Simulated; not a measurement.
# TbO2, PBE +U with spin-orbit coupling: a self-consistent calculation at fixed positions

Program: an electronic-structure code (development build), plane waves with its own PAW datasets. The cell is a known structure type with other elements put in, at an estimated volume. It was generated, and needn't be a real material.

## Input

Lengths are in Å, energies in eV and positions fractional. Keys for the starting density, mixing and convergence are left out.

```yaml
crystal:
  lattice:
    - [0.0, 2.61515382, 2.61515382]
    - [2.61515382, 0.0, 2.61515382]
    - [2.61515382, 2.61515382, 0.0]
  atoms:
    - { symbol: Tb, position: [0.0, 0.0, 0.0] }
    - { symbol: O, position: [0.25, 0.25, 0.25] }
    - { symbol: O, position: [0.75, 0.75, 0.75] }
kpoints:
  mp_grid: { grid: [6, 6, 6], shift: [0.0, 0.0, 0.0] }
magnetization:
  noncollinear: true
  spin_orbit: true
scf:
  occupations: { method: gaussian, width: 0.0281 }
hamiltonian:
  pseudopotentials: { kind: paw_fr }
  xc: pbe
  hubbard:
    projectors: all-electron-ortho-atomic
    sites: [{ species: Tb, l: f, u_eff: 6.71 }]
basis:
  ecutwfc: 420
```

## Result

- Free energy: -11086.6022 eV per cell, -3695.5341 eV per atom (its zero depends on the PAW datasets)
- Energy extrapolated to zero smearing: -11086.6004 eV per cell
- Valence electrons: 31
- k-points at the start of the run: 112 (the crystal's symmetry wasn't imposed)
- Spin: spinor wavefunctions, with every site's spin moment under 0.01 μB

Electrons near each atom are the smooth valence density's integral over a sphere (radii in Å: Tb 1.40, O 0.95). The spheres may overlap, only waves up to 11 Å⁻¹ are summed, and the values aren't ionic charges.

| Atom | Electrons |
|---|---|
| Tb 1 | 17.09 |
| O 2 | 5.67 |
| O 3 | 5.67 |

Eigenvalues of the Hubbard occupation matrices (spin and orbital together):

- Tb 1 4f: 0.01 0.01 0.01 0.01 0.03 0.03 0.98 0.98 0.99 0.99 1.00 1.00 1.00 1.00

Long-wave Fourier components of the smooth valence density, as its integral over the cell times exp(-iG·r), in electrons:

| h k l | d, Å | Re | Im |
|---|---|---|---|
| 0 0 1 | 3.020 | 11.6 | 0.00 |
| 0 1 0 | 3.020 | 11.6 | 0.00 |
| 1 0 0 | 3.020 | 11.6 | 0.00 |
| 1 1 1 | 3.020 | 11.6 | 0.00 |
| 0 1 1 | 2.615 | 2.12 | 0.00 |
| 1 0 1 | 2.615 | 2.12 | 0.00 |
| 1 1 0 | 2.615 | 2.12 | 0.00 |
| 0 1 -1 | 1.849 | 12.1 | 0.00 |
| 1 0 -1 | 1.849 | 12.1 | 0.00 |
| 1 1 2 | 1.849 | 12.2 | 0.00 |
| 1 2 1 | 1.849 | 12.2 | 0.00 |
| 1 -1 0 | 1.849 | 12.1 | 0.00 |
| 2 1 1 | 1.849 | 12.2 | 0.00 |
| 0 1 2 | 1.577 | 5.09 | 0.00 |

A later search on this cell and these settings reached a lower state, so the state above isn't the ground state. An open f shell has many self-consistent states, and a run often ends in a higher one.
